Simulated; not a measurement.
# Tl6Tb2, PBE: a self-consistent calculation at fixed positions

Program: an electronic-structure code (development build), plane waves with its own PAW datasets. The cell matches entry 2310452 of the Crystallography Open Database, at 1.036 times its volume per atom.

## Input

Lengths are in Å, energies in eV and positions fractional. Keys for the starting density, mixing and convergence are left out.

```yaml
crystal:
  lattice:
    - [9.46781307, 0.0, 0.0]
    - [0.0, 4.73390654, 0.0]
    - [0.0, 0.0, 4.73390654]
  atoms:
    - { symbol: Tl, position: [0.0, 0.5, 0.5] }
    - { symbol: Tl, position: [0.5, 0.5, 0.5] }
    - { symbol: Tl, position: [0.25, 0.0, 0.5] }
    - { symbol: Tl, position: [0.75, 0.0, 0.5] }
    - { symbol: Tl, position: [0.25, 0.5, 0.0] }
    - { symbol: Tl, position: [0.75, 0.5, 0.0] }
    - { symbol: Tb, position: [0.0, 0.0, 0.0], spin: 6.0 }
    - { symbol: Tb, position: [0.5, 0.0, 0.0], spin: -6.0 }
kpoints:
  mp_grid: { grid: [2, 4, 4], shift: [0.0, 0.0, 0.0] }
magnetization:
  spin_polarized: true
scf:
  occupations: { method: cold, width: 0.028 }
hamiltonian:
  pseudopotentials: { kind: paw }
  xc: pbe
basis:
  ecutwfc: 420
```

## Result

- Free energy: -88554.4661 eV per cell, -11069.3083 eV per atom (its zero depends on the PAW datasets)
- Energy extrapolated to zero smearing: -88554.4659 eV per cell
- Valence electrons: 116
- k-points at the start of the run: 20 (the crystal's symmetry wasn't imposed)
- Spin: collinear
- Total spin moment of the cell: about 0.0 μB

Electrons near each atom are the smooth valence density's integral over a sphere (radii in Å: Tl 1.40, Tb 1.40). The spheres may overlap, only waves up to 11 Å⁻¹ are summed, and the values aren't ionic charges. The spin moments are the program's own, from other spheres that don't overlap.

| Atom | Electrons | Spin moment, μB |
|---|---|---|
| Tl 1 | 11.34 | 0.01 |
| Tl 2 | 11.34 | 0.00 |
| Tl 3 | 11.34 | -0.01 |
| Tl 4 | 11.34 | -0.01 |
| Tl 5 | 11.34 | 0.00 |
| Tl 6 | 11.34 | 0.00 |
| Tb 7 | 16.72 | 5.80 |
| Tb 8 | 16.72 | -5.83 |

Long-wave Fourier components of the smooth valence density, as its integral over the cell times exp(-iG·r), in electrons:

| h k l | d, Å | Re | Im |
|---|---|---|---|
| 0 0 1 | 4.734 | 10.3 | 0.00 |
| 0 1 0 | 4.734 | 10.4 | 0.00 |
| 2 0 0 | 4.734 | 10.3 | 0.00 |
| 0 1 1 | 3.347 | 9.34 | 0.00 |
| 0 1 -1 | 3.347 | 9.34 | 0.00 |
| 2 0 1 | 3.347 | 9.35 | 0.00 |
| 2 0 -1 | 3.347 | 9.35 | 0.00 |
| 2 1 0 | 3.347 | 9.36 | 0.00 |
| 2 -1 0 | 3.347 | 9.36 | 0.00 |
| 2 1 1 | 2.733 | 58.4 | 0.00 |
| 2 1 -1 | 2.733 | 58.4 | 0.00 |
| 2 -1 1 | 2.733 | 58.4 | 0.00 |
| 2 -1 -1 | 2.733 | 58.4 | 0.00 |
| 0 0 2 | 2.367 | 49.0 | 0.00 |

This state isn't known to be the ground state. An open f shell has many self-consistent states, and a run often ends in a higher one.
